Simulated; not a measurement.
# Nb4Be6Ga6, a composed functional: a self-consistent calculation at fixed positions

Program: an electronic-structure code (development build), plane waves with its own PAW datasets. The cell is a known structure type with other elements put in, at an estimated volume. It was generated, and needn't be a real material.

## Input

Lengths are in Å, energies in eV and positions fractional. Keys for the starting density, mixing and convergence are left out.

```yaml
crystal:
  lattice:
    - [3.571863, 6.186645, 0.0]
    - [-3.571863, 6.186645, 0.0]
    - [0.0, 0.0, 4.938682]
  atoms:
    - { symbol: Nb, position: [0.3333, 0.3334, 0.0] }
    - { symbol: Nb, position: [0.6666, 0.6667, 0.5] }
    - { symbol: Nb, position: [0.6667, 0.6666, 0.0] }
    - { symbol: Nb, position: [0.3334, 0.3333, 0.5] }
    - { symbol: Be, position: [0.244, 0.756, 0.25] }
    - { symbol: Be, position: [0.244, 0.0, 0.75] }
    - { symbol: Be, position: [0.0, 0.244, 0.25] }
    - { symbol: Be, position: [0.756, 0.244, 0.75] }
    - { symbol: Be, position: [0.756, 0.0, 0.25] }
    - { symbol: Be, position: [0.0, 0.756, 0.75] }
    - { symbol: Ga, position: [0.61, 0.39, 0.25] }
    - { symbol: Ga, position: [0.61, 0.0, 0.75] }
    - { symbol: Ga, position: [0.0, 0.61, 0.25] }
    - { symbol: Ga, position: [0.39, 0.61, 0.75] }
    - { symbol: Ga, position: [0.39, 0.0, 0.25] }
    - { symbol: Ga, position: [0.0, 0.39, 0.75] }
kpoints:
  mp_grid: { grid: [3, 3, 4], shift: [0.0, 0.0, 0.0] }
magnetization:
  spin_polarized: false
scf:
  occupations: { method: fermi_dirac, width: 0.0289 }
  lower_state_search: "off"
hamiltonian:
  pseudopotentials: { kind: paw }
  xc: { exchange: r2scan, correlation: pbesol }
basis:
  ecutwfc: 500
```

## Result

- Free energy: -41608.6168 eV per cell, -2600.5385 eV per atom (its zero depends on the PAW datasets)
- Energy extrapolated to zero smearing: -41608.5972 eV per cell
- Valence electrons: 142
- k-points at the start of the run: 14
- Spin: not polarised

Electrons near each atom are the smooth valence density's integral over a sphere (radii in Å: Nb 1.40, Be 1.31, Ga 1.40). The spheres may overlap, only waves up to 11 Å⁻¹ are summed, and the values aren't ionic charges.

| Atom | Electrons |
|---|---|
| Nb 1 | 12.10 |
| Nb 2 | 12.10 |
| Nb 3 | 12.10 |
| Nb 4 | 12.10 |
| Be 5 | 1.63 |
| Be 6 | 1.63 |
| Be 7 | 1.63 |
| Be 8 | 1.63 |
| Be 9 | 1.63 |
| Be 10 | 1.63 |
| Ga 11 | 12.69 |
| Ga 12 | 12.69 |
| Ga 13 | 12.69 |
| Ga 14 | 12.69 |
| Ga 15 | 12.69 |
| Ga 16 | 12.69 |

Long-wave Fourier components of the smooth valence density, as its integral over the cell times exp(-iG·r), in electrons:

| h k l | d, Å | Re | Im |
|---|---|---|---|
| 0 1 0 | 6.187 | -31.6 | 0.00 |
| 1 0 0 | 6.187 | -31.6 | 0.00 |
| 1 1 0 | 6.187 | -31.6 | 0.00 |
| 1 -1 0 | 3.572 | 4.21 | 0.00 |
| 1 2 0 | 3.572 | 4.21 | 0.00 |
| 2 1 0 | 3.572 | 4.21 | 0.00 |
| 0 2 0 | 3.093 | 10.2 | 0.00 |
| 2 0 0 | 3.093 | 10.2 | 0.00 |
| 2 2 0 | 3.093 | 10.2 | 0.00 |
| 1 -1 1 | 2.894 | -38.6 | 0.00 |
| 1 -1 -1 | 2.894 | 38.6 | 0.00 |
| 1 2 1 | 2.894 | -38.6 | 0.00 |
| 1 2 -1 | 2.894 | 38.6 | 0.00 |
| 2 1 1 | 2.894 | 38.6 | 0.00 |

This state isn't known to be the ground state.
